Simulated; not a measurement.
# Sn4Co8, r2SCAN: a self-consistent calculation at fixed positions

Program: an electronic-structure code (development build), plane waves with its own PAW datasets. The cell is strained, with displaced atoms. It was generated, and needn't be a real material.

## Input

Lengths are in Å, energies in eV and positions fractional. Keys for the starting density, mixing and convergence are left out.

```yaml
crystal:
  lattice:
    - [6.047449, 3.450949, -0.054053]
    - [-2.120181, 3.631713, 0.052376]
    - [-0.067084, 0.03751, 5.407757]
  atoms:
    - { symbol: Sn, position: [0.164568, 0.455301, 0.220762] }
    - { symbol: Sn, position: [0.672936, 0.950961, 0.289707] }
    - { symbol: Sn, position: [0.333217, 0.986543, 0.764317] }
    - { symbol: Sn, position: [0.819728, 0.489438, 0.742417] }
    - { symbol: Co, position: [0.180089, 0.540749, 0.754153] }
    - { symbol: Co, position: [0.667091, 0.981728, 0.75224] }
    - { symbol: Co, position: [0.325167, 0.992045, 0.227019] }
    - { symbol: Co, position: [0.833494, 0.464608, 0.261312] }
    - { symbol: Co, position: [0.986292, 0.971886, 0.991161] }
    - { symbol: Co, position: [0.489249, 0.538827, 0.012451] }
    - { symbol: Co, position: [0.987198, 0.981675, 0.495904] }
    - { symbol: Co, position: [0.49905, 0.458714, 0.506656] }
kpoints:
  mp_grid: { grid: [3, 4, 4], shift: [0.5, 0.5, 0.5] }
magnetization:
  spin_polarized: false
scf:
  occupations: { method: fermi_dirac }
  lower_state_search: "off"
hamiltonian:
  pseudopotentials: { kind: paw }
  xc: r2scan
basis:
  ecutwfc: 500
```

## Result

- Free energy: -65200.2792 eV per cell, -5433.3566 eV per atom (its zero depends on the PAW datasets)
- Energy extrapolated to zero smearing: -65200.0274 eV per cell
- Valence electrons: 192
- k-points at the start of the run: 24
- Spin: not polarised

Electrons near each atom are the smooth valence density's integral over a sphere (radii in Å: Sn 1.40, Co 1.39). The spheres may overlap, only waves up to 11 Å⁻¹ are summed, and the values aren't ionic charges.

| Atom | Electrons |
|---|---|
| Sn 1 | 12.79 |
| Sn 2 | 12.77 |
| Sn 3 | 12.89 |
| Sn 4 | 12.71 |
| Co 5 | 17.23 |
| Co 6 | 17.31 |
| Co 7 | 17.14 |
| Co 8 | 17.20 |
| Co 9 | 16.77 |
| Co 10 | 16.87 |
| Co 11 | 16.81 |
| Co 12 | 16.78 |

Long-wave Fourier components of the smooth valence density, as its integral over the cell times exp(-iG·r), in electrons:

| h k l | d, Å | Re | Im |
|---|---|---|---|
| 1 0 0 | 6.962 | -0.86 | 1.29 |
| 0 0 1 | 5.406 | 1.43 | 0.58 |
| 1 0 -1 | 4.301 | 0.25 | -6.82 |
| 1 0 1 | 4.239 | -0.01 | -11.1 |
| 0 1 0 | 4.204 | 1.22 | 7.35 |
| 1 -1 0 | 3.614 | 9.36 | 2.65 |
| 1 1 0 | 3.584 | 12.2 | 2.13 |
| 2 0 0 | 3.481 | 3.38 | 6.47 |
| 0 1 1 | 3.359 | -6.83 | 8.04 |
| 0 1 -1 | 3.280 | 6.96 | 5.65 |
| 1 -1 -1 | 3.045 | 10.5 | 8.68 |
| 1 1 1 | 3.005 | -21.1 | -1.67 |
| 1 1 -1 | 2.969 | 20.1 | -9.81 |
| 1 -1 1 | 2.965 | -12.8 | 1.53 |

This state isn't known to be the ground state.
